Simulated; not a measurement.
# H2K6, PBE: a self-consistent calculation at fixed positions

Program: an electronic-structure code (development build), plane waves with its own PAW datasets. The cell is a known structure type with other elements put in, then strained and with its atoms displaced. It was generated, and needn't be a real material.

## Input

Lengths are in Å, energies in eV and positions fractional. Keys for the starting density, mixing and convergence are left out.

```yaml
crystal:
  lattice:
    - [2.974191, 5.113263, -0.047584]
    - [-2.959614, 5.104847, -0.051367]
    - [0.006696, -0.1011, 10.446431]
  atoms:
    - { symbol: H, position: [0.344601, 0.33097, 0.261259] }
    - { symbol: H, position: [0.66156, 0.660174, 0.746956] }
    - { symbol: K, position: [0.000291, 0.021661, 0.256747] }
    - { symbol: K, position: [0.996706, 0.987819, 0.729191] }
    - { symbol: K, position: [0.328903, 0.316394, 0.58256] }
    - { symbol: K, position: [0.645787, 0.671557, 0.070385] }
    - { symbol: K, position: [0.301729, 0.380983, 0.893946] }
    - { symbol: K, position: [0.659333, 0.670204, 0.428078] }
kpoints:
  mp_grid: { grid: [4, 4, 2], shift: [0.0, 0.0, 0.0] }
magnetization:
  spin_polarized: false
scf:
  occupations: { method: gaussian, width: 0.0383 }
  lower_state_search: "off"
hamiltonian:
  pseudopotentials: { kind: paw }
  xc: pbe
basis:
  ecutwfc: 420
```

## Result

- Free energy: -9256.0341 eV per cell, -1157.0043 eV per atom (its zero depends on the PAW datasets)
- Energy extrapolated to zero smearing: -9256.0326 eV per cell
- Valence electrons: 56
- k-points at the start of the run: 20
- Spin: not polarised

Electrons near each atom are the smooth valence density's integral over a sphere (radii in Å: H 0.66, K 1.40). The spheres may overlap, only waves up to 11 Å⁻¹ are summed, and the values aren't ionic charges.

| Atom | Electrons |
|---|---|
| H 1 | 0.53 |
| H 2 | 0.54 |
| K 3 | 7.82 |
| K 4 | 7.83 |
| K 5 | 7.83 |
| K 6 | 7.82 |
| K 7 | 7.83 |
| K 8 | 7.83 |

Long-wave Fourier components of the smooth valence density, as its integral over the cell times exp(-iG·r), in electrons:

| h k l | d, Å | Re | Im |
|---|---|---|---|
| 0 0 1 | 10.445 | -2.20 | 2.02 |
| 0 0 2 | 5.223 | -1.63 | -0.24 |
| 1 0 0 | 5.138 | -0.57 | -1.18 |
| 0 1 0 | 5.125 | -1.61 | 0.69 |
| 1 1 0 | 5.108 | -0.24 | -0.88 |
| 1 0 -1 | 4.626 | -9.97 | -0.52 |
| 1 1 -1 | 4.624 | 11.8 | 1.01 |
| 0 1 -1 | 4.621 | -10.1 | 3.44 |
| 1 0 1 | 4.594 | 8.99 | 0.29 |
| 0 1 1 | 4.581 | 4.99 | 0.13 |
| 1 1 1 | 4.554 | -10.3 | -1.25 |
| 1 1 -2 | 3.688 | -14.9 | -2.05 |
| 1 0 -2 | 3.678 | -17.3 | 2.16 |
| 0 1 -2 | 3.678 | -15.6 | 6.43 |

This state isn't known to be the ground state.
